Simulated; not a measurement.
# Ba3Bi3Na3, PBE: a self-consistent calculation at fixed positions

Program: an electronic-structure code (development build), plane waves with its own PAW datasets. The cell is strained, with displaced atoms. It was generated, and needn't be a real material.

## Input

Lengths are in Å, energies in eV and positions fractional. Keys for the starting density, mixing and convergence are left out.

```yaml
crystal:
  lattice:
    - [4.385993, 7.286483, -0.054043]
    - [-4.815399, 7.5344, -0.207585]
    - [0.090988, -0.089512, 5.156426]
  atoms:
    - { symbol: Ba, position: [0.418154, 0.585875, 0.00332] }
    - { symbol: Ba, position: [0.595148, 0.991447, 0.014105] }
    - { symbol: Ba, position: [0.996232, 0.423277, 0.996909] }
    - { symbol: Bi, position: [0.998061, 0.001957, 0.981135] }
    - { symbol: Na, position: [0.231381, 0.001891, 0.524443] }
    - { symbol: Na, position: [0.008912, 0.75423, 0.503456] }
    - { symbol: Na, position: [0.763106, 0.247295, 0.514704] }
    - { symbol: Bi, position: [0.673129, 0.662638, 0.486249] }
    - { symbol: Bi, position: [0.323559, 0.334385, 0.515311] }
kpoints:
  mp_grid: { grid: [3, 3, 4], shift: [0.0, 0.0, 0.5] }
magnetization:
  spin_polarized: false
scf:
  occupations: { method: fermi_dirac }
  lower_state_search: "off"
hamiltonian:
  pseudopotentials: { kind: paw }
  xc: pbe
basis:
  ecutwfc: 420
```

## Result

- Free energy: -59504.3346 eV per cell, -6611.5927 eV per atom (its zero depends on the PAW datasets)
- Energy extrapolated to zero smearing: -59504.3321 eV per cell
- Valence electrons: 102
- k-points at the start of the run: 18
- Spin: not polarised

Electrons near each atom are the smooth valence density's integral over a sphere (radii in Å: Ba 1.40, Bi 1.40, Na 1.40). The spheres may overlap, only waves up to 11 Å⁻¹ are summed, and the values aren't ionic charges.

| Atom | Electrons |
|---|---|
| Ba 1 | 7.34 |
| Ba 2 | 7.33 |
| Ba 3 | 7.34 |
| Bi 4 | 12.92 |
| Na 5 | 8.26 |
| Na 6 | 8.26 |
| Na 7 | 8.24 |
| Bi 8 | 12.94 |
| Bi 9 | 12.92 |

Long-wave Fourier components of the smooth valence density, as the integral over the cell of the density times exp(-iG·r), in electrons:

| h k l | d, Å | Re | Im |
|---|---|---|---|
| 0 1 0 | 8.005 | 2.24 | 0.44 |
| 1 0 0 | 7.619 | 5.58 | 0.35 |
| 1 1 0 | 7.399 | 3.19 | -0.74 |
| 0 0 1 | 5.152 | -15.9 | 3.05 |
| 1 -1 0 | 4.593 | 20.1 | -2.73 |
| 1 2 0 | 4.449 | 19.4 | -3.13 |
| 0 1 -1 | 4.428 | 7.82 | -1.33 |
| 1 1 -1 | 4.296 | 9.68 | -1.57 |
| 1 0 1 | 4.288 | 10.2 | 3.30 |
| 2 1 0 | 4.249 | 19.7 | 3.54 |
| 1 0 -1 | 4.248 | 5.27 | -1.16 |
| 0 1 1 | 4.243 | 12.2 | 2.49 |
| 1 1 1 | 4.163 | 8.65 | 2.84 |
| 0 2 0 | 4.002 | 3.76 | -0.23 |

This state isn't known to be the ground state.
